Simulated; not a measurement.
# Sb2Na2TiO, PBE +U: a self-consistent calculation at fixed positions

Program: an electronic-structure code (development build), plane waves with its own PAW datasets. The cell is a crystal's, with a point defect. It was generated, and needn't be a real material.

## Input

Lengths are in Å, energies in eV and positions fractional. Keys for the starting density, mixing and convergence are left out.

```yaml
crystal:
  lattice:
    - [-0.0638, 4.158589, -0.012092]
    - [4.204096, -0.0638, 0.087477]
    - [1.895746, 2.071502, -8.216397]
  atoms:
    - { symbol: Sb, position: [0.079057, 0.111591, 0.744096] }
    - { symbol: Sb, position: [0.855484, 0.833591, 0.221196] }
    - { symbol: Na, position: [0.349964, 0.313042, 0.352849] }
    - { symbol: Na, position: [0.712673, 0.692018, 0.646215] }
    - { symbol: Ti, position: [0.025186, 0.501728, 0.003693], spin: 1.0 }
    - { symbol: O, position: [0.501718, 0.553758, 0.015269] }
kpoints:
  mp_grid: { grid: [5, 5, 3], shift: [0.0, 0.5, 0.5] }
magnetization:
  spin_polarized: true
scf:
  occupations: { method: fermi_dirac, width: 0.0286 }
hamiltonian:
  pseudopotentials: { kind: paw }
  xc: pbe
  hubbard:
    projectors: all-electron-ortho-atomic
    sites: [{ species: Ti, l: d, u: 5.93, j: 0.75 }]
basis:
  ecutwfc: 420
```

## Result

- Free energy: -19005.7736 eV per cell, -3167.6289 eV per atom (its zero depends on the PAW datasets)
- Energy extrapolated to zero smearing: -19005.7691 eV per cell
- Valence electrons: 66
- k-points at the start of the run: 38
- Spin: collinear
- Total spin moment of the cell: about -0.1 μB

Electrons near each atom are the smooth valence density's integral over a sphere (radii in Å: Sb 1.40, Na 1.40, Ti 1.40, O 0.95). The spheres may overlap, only waves up to 11 Å⁻¹ are summed, and the values aren't ionic charges. The spin moments are the program's own, from other spheres that don't overlap.

| Atom | Electrons | Spin moment, μB |
|---|---|---|
| Sb 1 | 13.10 | -0.20 |
| Sb 2 | 13.16 | -0.06 |
| Na 3 | 8.31 | -0.01 |
| Na 4 | 8.36 | -0.01 |
| Ti 5 | 10.79 | 0.48 |
| O 6 | 5.57 | -0.07 |

Eigenvalues of the Hubbard occupation matrices (spin up; spin down):

- Ti 5 3d: 0.10 0.10 0.12 0.33 0.89; 0.04 0.09 0.10 0.24 0.38

Long-wave Fourier components of the smooth valence density, as its integral over the cell times exp(-iG·r), in electrons:

| h k l | d, Å | Re | Im |
|---|---|---|---|
| 0 0 1 | 8.249 | 8.54 | -0.62 |
| 0 0 2 | 4.124 | -11.5 | -6.19 |
| 0 1 0 | 4.111 | -5.21 | 4.32 |
| 1 0 1 | 4.036 | 11.1 | 5.03 |
| 0 1 1 | 4.030 | -3.98 | 7.53 |
| 1 0 0 | 4.026 | 13.6 | 3.30 |
| 0 1 -1 | 3.407 | -13.1 | -0.12 |
| 1 0 2 | 3.324 | 4.58 | -8.57 |
| 1 0 -1 | 3.308 | 4.79 | -5.21 |
| 0 1 2 | 3.272 | -7.25 | -1.07 |
| 1 -1 0 | 3.000 | 27.6 | 0.66 |
| 1 1 1 | 2.911 | 25.0 | 4.85 |
| 1 -1 1 | 2.850 | -12.5 | 3.38 |
| 1 -1 -1 | 2.790 | -5.97 | 3.56 |

This state isn't known to be the ground state.
